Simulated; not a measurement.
# W2Y2Si2, LDA with spin-orbit coupling: a self-consistent calculation at fixed positions

Program: an electronic-structure code (development build), plane waves with its own PAW datasets. The cell is a known structure type with other elements put in, at an estimated volume. It was generated, and needn't be a real material.

## Input

Lengths are in Å, energies in eV and positions fractional. Keys for the starting density, mixing and convergence are left out.

```yaml
crystal:
  lattice:
    - [4.27759816, 0.0, 0.0]
    - [-2.13879908, 3.70451129, 0.0]
    - [0.0, 0.0, 7.68255391]
  atoms:
    - { symbol: W, position: [0.3333, 0.6667, 0.25], spin: 1, spin_axis: [0.0, 0.0, 1.0] }
    - { symbol: W, position: [0.6666, 0.3333, 0.75], spin: 1, spin_axis: [0.0, 0.0, 1.0] }
    - { symbol: "Y", position: [0.0, 0.0, 0.0] }
    - { symbol: "Y", position: [0.0, 0.0, 0.5] }
    - { symbol: Si, position: [0.3333, 0.6667, 0.75] }
    - { symbol: Si, position: [0.6666, 0.3333, 0.25] }
kpoints:
  mp_grid: { grid: [5, 5, 3], shift: [0.0, 0.0, 0.0] }
magnetization:
  noncollinear: true
  spin_orbit: true
scf:
  occupations: { method: fermi_dirac }
hamiltonian:
  pseudopotentials: { kind: paw_fr }
  xc: lda
basis:
  ecutwfc: 420
```

## Result

- Free energy: -29016.3153 eV per cell, -4836.0525 eV per atom (its zero depends on the PAW datasets)
- Energy extrapolated to zero smearing: -29016.2314 eV per cell
- Valence electrons: 58
- k-points at the start of the run: 30
- Spin: spinor wavefunctions, with every site's spin moment under 0.01 μB

Electrons near each atom are the smooth valence density's integral over a sphere (radii in Å: W 1.40, Y 1.40, Si 1.40). The spheres may overlap, only waves up to 11 Å⁻¹ are summed, and the values aren't ionic charges.

| Atom | Electrons |
|---|---|
| W 1 | 12.59 |
| W 2 | 12.59 |
| Y 3 | 8.98 |
| Y 4 | 8.98 |
| Si 5 | 3.69 |
| Si 6 | 3.69 |

Long-wave Fourier components of the smooth valence density, as its integral over the cell times exp(-iG·r), in electrons:

| h k l | d, Å | Re | Im |
|---|---|---|---|
| 0 0 2 | 3.841 | -8.98 | 0.00 |
| 0 1 0 | 3.704 | 2.20 | 0.00 |
| 1 0 0 | 3.704 | 2.20 | 0.00 |
| 1 -1 0 | 3.704 | 2.20 | 0.00 |
| 0 1 1 | 3.337 | 11.8 | 0.00 |
| 0 1 -1 | 3.337 | -11.8 | 0.00 |
| 1 0 1 | 3.337 | -11.8 | 0.00 |
| 1 0 -1 | 3.337 | 11.8 | 0.00 |
| 1 -1 1 | 3.337 | 11.8 | 0.00 |
| 1 -1 -1 | 3.337 | -11.8 | 0.00 |
| 0 1 2 | 2.667 | 16.1 | 0.00 |
| 0 1 -2 | 2.667 | 16.1 | 0.00 |
| 1 0 2 | 2.667 | 16.1 | 0.00 |
| 1 0 -2 | 2.667 | 16.1 | 0.00 |

This state isn't known to be the ground state.
